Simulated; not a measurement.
# NaF6P, PBEsol: a self-consistent calculation at fixed positions

Program: an electronic-structure code (development build), plane waves with its own PAW datasets. The cell matches entry 1521416 of the Crystallography Open Database, at 0.975 times its volume per atom.

## Input

Lengths are in Å, energies in eV and positions fractional. Keys for the starting density, mixing and convergence are left out.

```yaml
crystal:
  lattice:
    - [0.0, 3.77543, 3.77543]
    - [3.77543, 0.0, 3.77543]
    - [3.77543, 3.77543, 0.0]
  atoms:
    - { symbol: Na, position: [0.5, 0.5, 0.5], spin: 0.125 }
    - { symbol: F, position: [0.7971, 0.2029, 0.2029], spin: 0.125 }
    - { symbol: F, position: [0.2029, 0.7971, 0.2029], spin: 0.125 }
    - { symbol: F, position: [0.2029, 0.7971, 0.7971], spin: 0.125 }
    - { symbol: F, position: [0.7971, 0.2029, 0.7971], spin: 0.125 }
    - { symbol: F, position: [0.2029, 0.2029, 0.7971], spin: 0.125 }
    - { symbol: F, position: [0.7971, 0.7971, 0.2029], spin: 0.125 }
    - { symbol: P, position: [0.0, 0.0, 0.0], spin: 0.125 }
kpoints:
  mp_grid: { grid: [4, 4, 4], shift: [0.0, 0.0, 0.0] }
magnetization:
  spin_polarized: true
scf:
  occupations: { method: fermi_dirac, width: 0.0419 }
hamiltonian:
  pseudopotentials: { kind: paw }
  xc: pbesol
basis:
  ecutwfc: 420
total_charge: 1.0
```

## Result

- Free energy: -7021.9780 eV per cell, -877.7472 eV per atom (its zero depends on the PAW datasets)
- Energy extrapolated to zero smearing: -7021.9480 eV per cell
- Valence electrons: 55
- k-points at the start of the run: 8
- Spin: collinear
- Total spin moment of the cell: about 1.0 μB

Electrons near each atom are the smooth valence density's integral over a sphere (radii in Å: Na 1.40, F 0.96, P 1.39). The spheres may overlap, only waves up to 11 Å⁻¹ are summed, and the values aren't ionic charges. The spin moments are the program's own, from other spheres that don't overlap.

| Atom | Electrons | Spin moment, μB |
|---|---|---|
| Na 1 | 8.38 | 0.00 |
| F 2 | 6.83 | 0.14 |
| F 3 | 6.83 | 0.14 |
| F 4 | 6.83 | 0.14 |
| F 5 | 6.83 | 0.14 |
| F 6 | 6.83 | 0.14 |
| F 7 | 6.83 | 0.14 |
| P 8 | 13.89 | -0.01 |

Long-wave Fourier components of the smooth valence density, as its integral over the cell times exp(-iG·r), in electrons:

| h k l | d, Å | Re | Im |
|---|---|---|---|
| 0 0 1 | 4.359 | 5.97 | 0.00 |
| 0 1 0 | 4.359 | 5.97 | 0.00 |
| 1 0 0 | 4.359 | 5.97 | 0.00 |
| 1 1 1 | 4.359 | 5.97 | 0.00 |
| 0 1 1 | 3.775 | 23.2 | 0.00 |
| 1 0 1 | 3.775 | 23.2 | 0.00 |
| 1 1 0 | 3.775 | 23.2 | 0.00 |
| 0 1 -1 | 2.670 | 0.81 | 0.00 |
| 1 0 -1 | 2.670 | 0.81 | 0.00 |
| 1 1 2 | 2.670 | 0.81 | 0.00 |
| 1 2 1 | 2.670 | 0.81 | 0.00 |
| 1 -1 0 | 2.670 | 0.81 | 0.00 |
| 2 1 1 | 2.670 | 0.81 | 0.00 |
| 0 1 2 | 2.277 | -6.88 | 0.00 |

This state isn't known to be the ground state.
